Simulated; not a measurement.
# Se2CrAg, a composed functional: a self-consistent calculation at fixed positions

Program: an electronic-structure code (development build), plane waves with its own PAW datasets. The cell is strained, with displaced atoms. It was generated, and needn't be a real material.

## Input

Lengths are in Å, energies in eV and positions fractional. Keys for the starting density, mixing and convergence are left out.

```yaml
crystal:
  lattice:
    - [3.743952, 0.009706, -0.031848]
    - [-1.86357, 3.164223, 0.012516]
    - [-1.930206, 1.043965, 7.32328]
  atoms:
    - { symbol: Se, position: [0.138483, 0.799793, 0.433456], spin: 0.0 }
    - { symbol: Cr, position: [0.807131, 0.316082, 0.208729], spin: 3.0 }
    - { symbol: Ag, position: [0.277075, 0.73611, 0.81331], spin: 0.0 }
    - { symbol: Se, position: [0.021395, 0.926172, 0.035749], spin: 0.0 }
kpoints:
  mp_grid: { grid: [3, 4, 2], shift: [0, 0, 0] }
magnetization:
  spin_polarized: true
scf:
  occupations: { method: fermi_dirac }
hamiltonian:
  pseudopotentials: { kind: paw }
  xc:
    exchange: pbe
    correlation: pbe
    exx: { coeff: 0.482, omega: 0.324 }
basis:
  ecutwfc: 420
```

## Result

The hybrid ran on the mesh above. Its free energy and density were then corrected to a 6×6×3 mesh, by adding the change that a PBE run showed between the two meshes.

- Free energy: -21917.6433 eV per cell, -5479.4108 eV per atom (its zero depends on the PAW datasets)
- Valence electrons: 65
- k-points at the start of the run: 14
- Spin: collinear
- Total spin moment of the cell: about 3.0 μB

Electrons near each atom are the smooth valence density's integral over a sphere (radii in Å: Se 1.40, Cr 1.40, Ag 1.40). The spheres may overlap, only waves up to 11 Å⁻¹ are summed, and the values aren't ionic charges. The spin moments are the program's own, from other spheres that don't overlap.

| Atom | Electrons | Spin moment, μB |
|---|---|---|
| Se 1 | 14.99 | -0.39 |
| Cr 2 | 13.41 | 3.16 |
| Ag 3 | 18.00 | -0.02 |
| Se 4 | 15.45 | -0.14 |

Long-wave Fourier components of the smooth valence density, as its integral over the cell times exp(-iG·r), in electrons:

| h k l | d, Å | Re | Im |
|---|---|---|---|
| 0 0 1 | 7.308 | 11.0 | -5.59 |
| 0 0 2 | 3.654 | 0.13 | 8.79 |
| 1 0 0 | 3.189 | 19.7 | -14.1 |
| 1 -1 -1 | 3.188 | 16.1 | 5.72 |
| 0 1 0 | 3.137 | 8.39 | 19.9 |
| 1 0 -1 | 3.112 | -12.4 | 14.3 |
| 1 -1 0 | 3.075 | -18.6 | -12.9 |
| 0 1 1 | 3.043 | -9.71 | -2.79 |
| 1 -1 -2 | 2.790 | 18.4 | -1.13 |
| 1 0 1 | 2.764 | 19.3 | -6.50 |
| 0 1 -1 | 2.746 | 18.4 | -1.15 |
| 1 0 -2 | 2.620 | -5.24 | -2.89 |
| 1 -1 1 | 2.577 | -1.56 | 1.53 |
| 0 1 2 | 2.566 | -3.23 | 8.37 |

This state isn't known to be the ground state.
